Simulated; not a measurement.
# F3O5K6C2, PBE: a self-consistent calculation at fixed positions

Program: an electronic-structure code (development build), plane waves with its own PAW datasets. The cell is a crystal's, with a point defect. It was generated, and needn't be a real material.

## Input

Lengths are in Å, energies in eV and positions fractional. Keys for the starting density, mixing and convergence are left out.

```yaml
crystal:
  lattice:
    - [3.912806, 2.183448, 5.341823]
    - [-4.022791, 2.110771, 5.444967]
    - [-0.117933, -4.441708, 5.451199]
  atoms:
    - { symbol: F, position: [0.903351, 0.752201, 0.580447] }
    - { symbol: O, position: [0.590513, 0.930444, 0.742819] }
    - { symbol: O, position: [0.741837, 0.593167, 0.912524] }
    - { symbol: O, position: [0.066573, 0.254442, 0.431429] }
    - { symbol: O, position: [0.410844, 0.070306, 0.253274] }
    - { symbol: O, position: [0.25586, 0.419437, 0.075306] }
    - { symbol: F, position: [0.008462, 0.004396, 0.010082] }
    - { symbol: F, position: [0.503479, 0.50523, 0.500576] }
    - { symbol: K, position: [0.32182, 0.73132, 0.191447] }
    - { symbol: K, position: [0.182353, 0.308424, 0.75222] }
    - { symbol: K, position: [0.752666, 0.188846, 0.310038] }
    - { symbol: K, position: [0.687435, 0.238827, 0.826839] }
    - { symbol: K, position: [0.814915, 0.691415, 0.247545] }
    - { symbol: K, position: [0.239329, 0.834306, 0.696148] }
    - { symbol: C, position: [0.73472, 0.743718, 0.759075] }
    - { symbol: C, position: [0.247927, 0.243856, 0.247577] }
kpoints:
  mp_grid: { grid: [3, 3, 3], shift: [0.0, 0.5, 0.5] }
magnetization:
  spin_polarized: false
scf:
  occupations: { method: fermi_dirac }
  lower_state_search: "off"
hamiltonian:
  pseudopotentials: { kind: paw }
  xc: pbe
basis:
  ecutwfc: 420
```

## Result

- Free energy: -14998.5394 eV per cell, -937.4087 eV per atom (its zero depends on the PAW datasets)
- Energy extrapolated to zero smearing: -14998.4942 eV per cell
- Valence electrons: 113
- k-points at the start of the run: 14
- Spin: not polarised

Electrons near each atom are the smooth valence density's integral over a sphere (radii in Å: F 0.96, O 0.95, K 1.40, C 1.06). The spheres may overlap, only waves up to 11 Å⁻¹ are summed, and the values aren't ionic charges.

| Atom | Electrons |
|---|---|
| F 1 | 6.88 |
| O 2 | 5.86 |
| O 3 | 6.12 |
| O 4 | 5.74 |
| O 5 | 5.84 |
| O 6 | 5.85 |
| F 7 | 6.70 |
| F 8 | 6.68 |
| K 9 | 7.86 |
| K 10 | 7.86 |
| K 11 | 7.84 |
| K 12 | 7.85 |
| K 13 | 7.86 |
| K 14 | 7.85 |
| C 15 | 6.19 |
| C 16 | 5.20 |

Long-wave Fourier components of the smooth valence density, as its integral over the cell times exp(-iG·r), in electrons:

| h k l | d, Å | Re | Im |
|---|---|---|---|
| 0 1 0 | 6.256 | 1.41 | 0.70 |
| 1 0 0 | 6.240 | 0.69 | 1.44 |
| 0 0 1 | 6.141 | -0.08 | 0.50 |
| 1 1 1 | 5.411 | 1.38 | -1.24 |
| 0 1 1 | 5.321 | -2.54 | 0.38 |
| 1 0 1 | 5.151 | -4.39 | -0.88 |
| 1 1 0 | 5.071 | -3.40 | -0.87 |
| 1 -1 0 | 3.966 | 10.1 | 0.65 |
| 1 0 -1 | 3.872 | 7.12 | -1.79 |
| 0 1 -1 | 3.812 | 7.29 | -2.12 |
| 1 2 1 | 3.498 | 26.3 | 1.44 |
| 1 1 2 | 3.482 | 25.8 | 1.42 |
| 2 1 1 | 3.443 | 28.5 | -1.27 |
| 1 -1 -1 | 3.374 | -1.33 | -0.47 |

This state isn't known to be the ground state.
